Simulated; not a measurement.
# Tb6Se8, r2SCAN: a self-consistent calculation at fixed positions

Program: an electronic-structure code (development build), plane waves with its own PAW datasets. The cell is disordered. It was generated, and needn't be a real material.

## Input

Lengths are in Å, energies in eV and positions fractional. Keys for the starting density, mixing and convergence are left out.

```yaml
crystal:
  lattice:
    - [6.571353, -0.166758, 0.301318]
    - [1.034009, 7.27346, -0.57029]
    - [0.610521, -0.658698, 7.153266]
  atoms:
    - { symbol: Tb, position: [0.863493, 0.013749, 0.563862] }
    - { symbol: Tb, position: [0.5013, 0.279983, 0.413551] }
    - { symbol: Tb, position: [0.701678, 0.725014, 0.853821] }
    - { symbol: Tb, position: [0.298624, 0.063574, 0.756506] }
    - { symbol: Tb, position: [0.221075, 0.666264, 0.360665] }
    - { symbol: Tb, position: [0.200731, 0.663874, 0.89705] }
    - { symbol: Se, position: [0.623267, 0.690463, 0.481666] }
    - { symbol: Se, position: [0.90188, 0.419302, 0.357249] }
    - { symbol: Se, position: [0.910596, 0.003464, 0.058819] }
    - { symbol: Se, position: [0.763074, 0.265732, 0.918777] }
    - { symbol: Se, position: [0.992609, 0.385286, 0.675769] }
    - { symbol: Se, position: [0.61733, 0.893534, 0.246479] }
    - { symbol: Se, position: [0.371503, 0.350273, 0.056465] }
    - { symbol: Se, position: [0.641705, 0.530954, 0.165298] }
kpoints:
  mp_grid: { grid: [3, 3, 3], shift: [0.5, 0.5, 0.5] }
magnetization:
  spin_polarized: false
scf:
  occupations: { method: fermi_dirac }
  lower_state_search: standard
hamiltonian:
  pseudopotentials: { kind: paw }
  xc: r2scan
basis:
  ecutwfc: 500
```

## Result

- Free energy: -103535.8403 eV per cell, -7395.4172 eV per atom (its zero depends on the PAW datasets)
- Energy extrapolated to zero smearing: -103535.3361 eV per cell
- Valence electrons: 242
- k-points at the start of the run: 14
- Spin: not polarised

Electrons near each atom are the smooth valence density's integral over a sphere (radii in Å: Tb 1.40, Se 1.40). The spheres may overlap, only waves up to 11 Å⁻¹ are summed, and the values aren't ionic charges.

| Atom | Electrons |
|---|---|
| Tb 1 | 16.92 |
| Tb 2 | 16.89 |
| Tb 3 | 16.94 |
| Tb 4 | 16.81 |
| Tb 5 | 16.88 |
| Tb 6 | 16.86 |
| Se 7 | 15.43 |
| Se 8 | 15.25 |
| Se 9 | 15.16 |
| Se 10 | 15.29 |
| Se 11 | 15.23 |
| Se 12 | 15.31 |
| Se 13 | 15.29 |
| Se 14 | 15.55 |

Long-wave Fourier components of the smooth valence density, as its integral over the cell times exp(-iG·r), in electrons:

| h k l | d, Å | Re | Im |
|---|---|---|---|
| 0 1 0 | 7.213 | -18.2 | 3.21 |
| 0 0 1 | 7.039 | 1.35 | -5.25 |
| 1 0 0 | 6.463 | -8.04 | 32.5 |
| 0 1 -1 | 5.538 | -6.06 | -20.5 |
| 1 1 0 | 5.173 | 6.51 | 1.34 |
| 1 0 1 | 5.169 | 11.2 | 22.1 |
| 0 1 1 | 4.653 | 7.09 | 18.5 |
| 1 -1 0 | 4.520 | 6.52 | 15.6 |
| 1 0 -1 | 4.436 | -14.9 | -29.3 |
| 1 -1 1 | 4.239 | 15.8 | -10.5 |
| 1 1 -1 | 4.172 | -1.13 | 22.7 |
| 1 1 1 | 4.165 | 31.5 | -1.38 |
| 0 2 0 | 3.607 | -5.72 | 0.85 |
| 0 0 2 | 3.519 | 8.11 | 28.9 |

This state isn't known to be the ground state.
